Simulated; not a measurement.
# N6La3V2, PBE: a self-consistent calculation at fixed positions

Program: an electronic-structure code (development build), plane waves with its own PAW datasets. The cell matches entry 1533194 of the Crystallography Open Database, at 0.986 times its volume per atom.

## Input

Lengths are in Å, energies in eV and positions fractional. Keys for the starting density, mixing and convergence are left out.

```yaml
crystal:
  lattice:
    - [0.0, 3.88624, 0.0]
    - [3.88624, 0.0, 0.0]
    - [1.94312, 1.94312, -10.058944]
  atoms:
    - { symbol: "N", position: [0.9129, 0.4129, 0.1742] }
    - { symbol: "N", position: [0.4129, 0.9129, 0.1742] }
    - { symbol: "N", position: [0.0871, 0.5871, 0.8258] }
    - { symbol: "N", position: [0.5871, 0.0871, 0.8258] }
    - { symbol: La, position: [0.0, 0.0, 0.0] }
    - { symbol: V, position: [0.3977, 0.3977, 0.2046] }
    - { symbol: V, position: [0.6023, 0.6023, 0.7954] }
    - { symbol: "N", position: [0.3051, 0.3051, 0.3898] }
    - { symbol: "N", position: [0.6949, 0.6949, 0.6102] }
    - { symbol: La, position: [0.8195, 0.8195, 0.361] }
    - { symbol: La, position: [0.1805, 0.1805, 0.639] }
kpoints:
  mp_grid: { grid: [5, 5, 2], shift: [0.5, 0.5, 0.5] }
magnetization:
  spin_polarized: false
scf:
  occupations: { method: methfessel_paxton, width: 0.0245 }
  lower_state_search: "off"
hamiltonian:
  pseudopotentials: { kind: paw }
  xc: pbe
basis:
  ecutwfc: 420
```

## Result

- Free energy: -26893.3439 eV per cell, -2444.8494 eV per atom (its zero depends on the PAW datasets)
- Energy extrapolated to zero smearing: -26893.3436 eV per cell
- Valence electrons: 89
- k-points at the start of the run: 15
- Spin: not polarised

Electrons near each atom are the smooth valence density's integral over a sphere (radii in Å: N 1.02, La 1.40, V 1.40). The spheres may overlap, only waves up to 11 Å⁻¹ are summed, and the values aren't ionic charges.

| Atom | Electrons |
|---|---|
| N 1 | 4.90 |
| N 2 | 4.90 |
| N 3 | 4.90 |
| N 4 | 4.90 |
| La 5 | 8.31 |
| V 6 | 13.36 |
| V 7 | 13.36 |
| N 8 | 4.84 |
| N 9 | 4.84 |
| La 10 | 8.29 |
| La 11 | 8.29 |

Long-wave Fourier components of the smooth valence density, as its integral over the cell times exp(-iG·r), in electrons:

| h k l | d, Å | Re | Im |
|---|---|---|---|
| 0 0 1 | 10.059 | 5.61 | 0.00 |
| 0 0 2 | 5.029 | -22.1 | 0.00 |
| 0 1 0 | 3.816 | -7.48 | 0.00 |
| 0 1 1 | 3.816 | -7.48 | 0.00 |
| 1 0 0 | 3.816 | -7.48 | 0.00 |
| 1 0 1 | 3.816 | -7.48 | 0.00 |
| 0 1 2 | 3.362 | 8.28 | 0.00 |
| 0 1 -1 | 3.362 | 8.28 | 0.00 |
| 1 0 2 | 3.362 | 8.28 | 0.00 |
| 1 0 -1 | 3.362 | 8.28 | 0.00 |
| 0 0 3 | 3.353 | -11.5 | 0.00 |
| 0 1 3 | 2.795 | 18.5 | 0.00 |
| 0 1 -2 | 2.795 | 18.5 | 0.00 |
| 1 0 3 | 2.795 | 18.5 | 0.00 |

This state isn't known to be the ground state.
